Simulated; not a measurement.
# Mn6Ge6Zr, r2SCAN: a self-consistent calculation at fixed positions

Program: an electronic-structure code (development build), plane waves with its own PAW datasets. The cell is strained, with displaced atoms. It was generated, and needn't be a real material.

## Input

Lengths are in Å, energies in eV and positions fractional. Keys for the starting density, mixing and convergence are left out.

```yaml
crystal:
  lattice:
    - [2.502985, 4.476012, 0.03379]
    - [-2.512993, 4.48179, -0.015474]
    - [0.077642, 0.016666, 8.105753]
  atoms:
    - { symbol: Mn, position: [0.495707, 0.506707, 0.259851] }
    - { symbol: Mn, position: [0.480417, 0.005361, 0.227729] }
    - { symbol: Mn, position: [0.016482, 0.519257, 0.291851] }
    - { symbol: Mn, position: [0.045483, 0.502127, 0.739164] }
    - { symbol: Mn, position: [0.499273, 0.946318, 0.764076] }
    - { symbol: Mn, position: [0.488725, 0.472858, 0.755959] }
    - { symbol: Ge, position: [0.332024, 0.360695, 0.502702] }
    - { symbol: Ge, position: [0.604882, 0.676414, 0.488224] }
    - { symbol: Zr, position: [0.986581, 0.044468, 0.505031] }
    - { symbol: Ge, position: [0.008193, 0.954529, 0.148768] }
    - { symbol: Ge, position: [0.99747, 0.048049, 0.826103] }
    - { symbol: Ge, position: [0.385987, 0.192012, 0.972224] }
    - { symbol: Ge, position: [0.659506, 0.666269, 0.983636] }
kpoints:
  mp_grid: { grid: [4, 4, 3], shift: [0.5, 0.5, 0.5] }
magnetization:
  spin_polarized: false
scf:
  occupations: { method: gaussian, width: 0.0602 }
  lower_state_search: "off"
hamiltonian:
  pseudopotentials: { kind: paw }
  xc: r2scan
basis:
  ecutwfc: 500
```

## Result

- Free energy: -53430.9508 eV per cell, -4110.0731 eV per atom (its zero depends on the PAW datasets)
- Energy extrapolated to zero smearing: -53430.9363 eV per cell
- Valence electrons: 186
- k-points at the start of the run: 24
- Spin: not polarised

Electrons near each atom are the smooth valence density's integral over a sphere (radii in Å: Mn 1.40, Ge 1.40, Zr 1.40). The spheres may overlap, only waves up to 11 Å⁻¹ are summed, and the values aren't ionic charges.

| Atom | Electrons |
|---|---|
| Mn 1 | 14.95 |
| Mn 2 | 15.00 |
| Mn 3 | 14.93 |
| Mn 4 | 15.05 |
| Mn 5 | 15.61 |
| Mn 6 | 15.15 |
| Ge 7 | 13.64 |
| Ge 8 | 13.53 |
| Zr 9 | 10.03 |
| Ge 10 | 13.08 |
| Ge 11 | 13.29 |
| Ge 12 | 13.87 |
| Ge 13 | 13.46 |

Long-wave Fourier components of the smooth valence density, as the integral over the cell of the density times exp(-iG·r), in electrons:

| h k l | d, Å | Re | Im |
|---|---|---|---|
| 0 0 1 | 8.104 | 1.17 | 4.88 |
| 1 1 0 | 4.479 | -15.1 | -3.60 |
| 0 1 0 | 4.380 | -9.55 | 1.98 |
| 1 0 0 | 4.372 | -23.9 | -8.22 |
| 0 0 2 | 4.052 | -28.6 | 11.1 |
| 1 1 1 | 3.927 | -1.05 | -4.94 |
| 1 1 -1 | 3.913 | -6.98 | -2.85 |
| 1 0 1 | 3.878 | -0.66 | 3.83 |
| 0 1 -1 | 3.878 | 14.5 | -0.33 |
| 0 1 1 | 3.830 | 27.5 | 0.78 |
| 1 0 -1 | 3.818 | -3.85 | 4.93 |
| 1 1 2 | 3.011 | 3.62 | -14.2 |
| 1 0 2 | 3.000 | -6.11 | 2.75 |
| 1 1 -2 | 2.999 | -7.74 | -1.38 |

This state isn't known to be the ground state. Spin polarisation was switched off, and a magnetic state may lie much lower.
